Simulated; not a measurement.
# Tl2In2H4, PBE: a self-consistent calculation at fixed positions

Program: an electronic-structure code (development build), plane waves with its own PAW datasets. The cell is a known structure type with other elements put in, at an estimated volume. It was generated, and needn't be a real material.

## Input

Lengths are in Å, energies in eV and positions fractional. Keys for the starting density, mixing and convergence are left out.

```yaml
crystal:
  lattice:
    - [-3.526891, 3.526891, 2.981706]
    - [3.526891, -3.526891, 2.981706]
    - [3.526891, 3.526891, -2.981706]
  atoms:
    - { symbol: Tl, position: [0.25, 0.25, 0.0] }
    - { symbol: Tl, position: [0.75, 0.75, 0.0] }
    - { symbol: In, position: [0.75, 0.25, 0.5] }
    - { symbol: In, position: [0.25, 0.75, 0.5] }
    - { symbol: H, position: [0.6813, 0.1813, 0.8626] }
    - { symbol: H, position: [0.1813, 0.3187, 0.5] }
    - { symbol: H, position: [0.3187, 0.8187, 0.1374] }
    - { symbol: H, position: [0.8187, 0.6813, 0.5] }
kpoints:
  mp_grid: { grid: [4, 4, 4], shift: [0.0, 0.0, 0.0] }
magnetization:
  spin_polarized: false
scf:
  occupations: { method: fermi_dirac }
  lower_state_search: "off"
hamiltonian:
  pseudopotentials: { kind: paw }
  xc: pbe
basis:
  ecutwfc: 420
```

## Result

- Free energy: -34142.6964 eV per cell, -4267.8371 eV per atom (its zero depends on the PAW datasets)
- Energy extrapolated to zero smearing: -34142.6453 eV per cell
- Valence electrons: 56
- k-points at the start of the run: 13
- Spin: not polarised

Electrons near each atom are the smooth valence density's integral over a sphere (radii in Å: Tl 1.40, In 1.40, H 0.66). The spheres may overlap, only waves up to 11 Å⁻¹ are summed, and the values aren't ionic charges.

| Atom | Electrons |
|---|---|
| Tl 1 | 11.21 |
| Tl 2 | 11.21 |
| In 3 | 11.35 |
| In 4 | 11.35 |
| H 5 | 0.54 |
| H 6 | 0.54 |
| H 7 | 0.54 |
| H 8 | 0.54 |

Long-wave Fourier components of the smooth valence density, as its integral over the cell times exp(-iG·r), in electrons:

| h k l | d, Å | Re | Im |
|---|---|---|---|
| 0 0 1 | 4.988 | -1.21 | 0.00 |
| 1 -1 0 | 4.988 | -1.21 | 0.00 |
| 1 -1 1 | 3.527 | 31.1 | 0.00 |
| 1 -1 -1 | 3.527 | 31.1 | 0.00 |
| 1 1 -1 | 2.982 | -25.8 | 0.00 |
| 1 -2 0 | 2.788 | -1.80 | 0.00 |
| 1 -2 1 | 2.788 | 1.80 | 0.00 |
| 2 -1 0 | 2.788 | 1.80 | 0.00 |
| 0 1 1 | 2.788 | 1.80 | 0.00 |
| 0 1 -2 | 2.788 | -1.80 | 0.00 |
| 1 0 1 | 2.788 | -1.80 | 0.00 |
| 1 0 -2 | 2.788 | 1.80 | 0.00 |
| 2 -1 -1 | 2.788 | -1.80 | 0.00 |
| 0 2 -1 | 2.559 | 1.15 | 0.00 |

This state isn't known to be the ground state.
